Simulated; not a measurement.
# PCu3, PBEsol: a self-consistent calculation at fixed positions

Program: an electronic-structure code (development build), plane waves with its own PAW datasets. The cell is a known structure type with other elements put in, then strained and with its atoms displaced. It was generated, and needn't be a real material.

## Input

Lengths are in Å, energies in eV and positions fractional. Keys for the starting density, mixing and convergence are left out.

```yaml
crystal:
  lattice:
    - [2.663, -0.010546, -0.000117]
    - [-0.016927, 4.284697, -0.007442]
    - [-0.000202, -0.008037, 4.604837]
  atoms:
    - { symbol: P, position: [0.004496, 0.999775, 0.980809] }
    - { symbol: Cu, position: [0.538764, 0.016374, 0.508088] }
    - { symbol: Cu, position: [0.996887, 0.490913, 0.641941] }
    - { symbol: Cu, position: [0.471559, 0.521954, 0.168341] }
kpoints:
  mp_grid: { grid: [7, 4, 4], shift: [0.5, 0.5, 0.0] }
magnetization:
  spin_polarized: false
scf:
  occupations: { method: cold, width: 0.0202 }
  lower_state_search: "off"
hamiltonian:
  pseudopotentials: { kind: paw }
  xc: pbesol
basis:
  ecutwfc: 420
```

## Result

- Free energy: -20505.7198 eV per cell, -5126.4299 eV per atom (its zero depends on the PAW datasets)
- Energy extrapolated to zero smearing: -20505.7198 eV per cell
- Valence electrons: 62
- k-points at the start of the run: 56
- Spin: not polarised

Electrons near each atom are the smooth valence density's integral over a sphere (radii in Å: P 1.39, Cu 1.40). The spheres may overlap, only waves up to 11 Å⁻¹ are summed, and the values aren't ionic charges.

| Atom | Electrons |
|---|---|
| P 1 | 4.48 |
| Cu 2 | 18.67 |
| Cu 3 | 18.64 |
| Cu 4 | 18.60 |

Long-wave Fourier components of the smooth valence density, as its integral over the cell times exp(-iG·r), in electrons:

| h k l | d, Å | Re | Im |
|---|---|---|---|
| 0 0 1 | 4.605 | -16.0 | -0.33 |
| 0 1 0 | 4.285 | -13.4 | -0.37 |
| 0 1 -1 | 3.142 | -13.3 | 0.80 |
| 0 1 1 | 3.131 | -8.23 | 5.33 |
| 1 0 0 | 2.663 | -11.8 | 1.11 |
| 1 0 -1 | 2.305 | 1.27 | -24.3 |
| 1 0 1 | 2.305 | -3.33 | 15.7 |
| 0 0 2 | 2.302 | 4.02 | -24.2 |
| 1 -1 0 | 2.270 | -12.2 | 6.08 |
| 1 1 0 | 2.254 | -10.9 | 3.74 |
| 0 2 0 | 2.142 | 35.5 | -4.35 |
| 1 -1 1 | 2.037 | 27.0 | -19.1 |
| 1 -1 -1 | 2.034 | 21.6 | 18.9 |
| 0 1 -2 | 2.031 | 19.4 | -21.7 |

This state isn't known to be the ground state.
